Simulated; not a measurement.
# Hg8O4Cl4, r2SCAN: a self-consistent calculation at fixed positions

Program: an electronic-structure code (development build), plane waves with its own PAW datasets. The cell matches entry 9012342 of the Crystallography Open Database, at 0.988 times its volume per atom.

## Input

Lengths are in Å, energies in eV and positions fractional. Keys for the starting density, mixing and convergence are left out.

```yaml
crystal:
  lattice:
    - [5.95208495, 2.93994056, 0.0]
    - [5.95208495, -2.93994056, 0.0]
    - [2.53360732, 0.0, -9.08049244]
  atoms:
    - { symbol: Hg, position: [0.5, 0.0, 0.0] }
    - { symbol: Hg, position: [0.0, 0.5, 0.5] }
    - { symbol: Hg, position: [0.5908, 0.4092, 0.75] }
    - { symbol: Hg, position: [0.4092, 0.5908, 0.25] }
    - { symbol: Hg, position: [0.1455, 0.7569, 0.8964] }
    - { symbol: Hg, position: [0.2431, 0.8545, 0.6036] }
    - { symbol: Hg, position: [0.8545, 0.2431, 0.1036] }
    - { symbol: Hg, position: [0.7569, 0.1455, 0.3964] }
    - { symbol: O, position: [0.255, 0.9036, 0.0609] }
    - { symbol: O, position: [0.0964, 0.745, 0.4391] }
    - { symbol: O, position: [0.745, 0.0964, 0.9391] }
    - { symbol: O, position: [0.9036, 0.255, 0.5609] }
    - { symbol: Cl, position: [0.4875, 0.9009, 0.3553] }
    - { symbol: Cl, position: [0.0991, 0.5125, 0.1447] }
    - { symbol: Cl, position: [0.5125, 0.0991, 0.6447] }
    - { symbol: Cl, position: [0.9009, 0.4875, 0.8553] }
kpoints:
  mp_grid: { grid: [4, 4, 2], shift: [0.5, 0.5, 0.5] }
magnetization:
  spin_polarized: false
scf:
  occupations: { method: fermi_dirac, width: 0.0145 }
  lower_state_search: "off"
hamiltonian:
  pseudopotentials: { kind: paw }
  xc: r2scan
basis:
  ecutwfc: 500
```

## Result

- Free energy: -117229.2736 eV per cell, -7326.8296 eV per atom (its zero depends on the PAW datasets)
- Energy extrapolated to zero smearing: -117229.2736 eV per cell
- Valence electrons: 212
- k-points at the start of the run: 10
- Spin: not polarised

Electrons near each atom are the smooth valence density's integral over a sphere (radii in Å: Hg 1.40, O 0.95, Cl 1.28). The spheres may overlap, only waves up to 11 Å⁻¹ are summed, and the values aren't ionic charges.

| Atom | Electrons |
|---|---|
| Hg 1 | 18.72 |
| Hg 2 | 18.72 |
| Hg 3 | 18.60 |
| Hg 4 | 18.60 |
| Hg 5 | 18.58 |
| Hg 6 | 18.58 |
| Hg 7 | 18.58 |
| Hg 8 | 18.58 |
| O 9 | 5.64 |
| O 10 | 5.64 |
| O 11 | 5.64 |
| O 12 | 5.64 |
| Cl 13 | 6.21 |
| Cl 14 | 6.21 |
| Cl 15 | 6.21 |
| Cl 16 | 6.21 |

Long-wave Fourier components of the smooth valence density, as its integral over the cell times exp(-iG·r), in electrons:

| h k l | d, Å | Re | Im |
|---|---|---|---|
| 1 1 0 | 5.733 | 50.8 | 0.00 |
| 0 1 0 | 5.232 | 0.14 | 0.00 |
| 1 0 0 | 5.232 | 0.14 | 0.00 |
| 1 0 1 | 4.795 | -8.39 | 0.00 |
| 0 1 1 | 4.795 | 8.39 | 0.00 |
| 0 0 2 | 4.540 | 26.8 | 0.00 |
| 0 1 -1 | 4.311 | 20.0 | 0.00 |
| 1 0 -1 | 4.311 | -20.0 | 0.00 |
| 1 1 2 | 4.142 | -69.9 | 0.00 |
| 1 0 2 | 3.658 | 22.1 | 0.00 |
| 0 1 2 | 3.658 | 22.1 | 0.00 |
| 1 2 1 | 3.261 | -52.2 | 0.00 |
| 2 1 1 | 3.261 | 52.2 | 0.00 |
| 1 0 -2 | 3.238 | 44.4 | 0.00 |

This state isn't known to be the ground state.
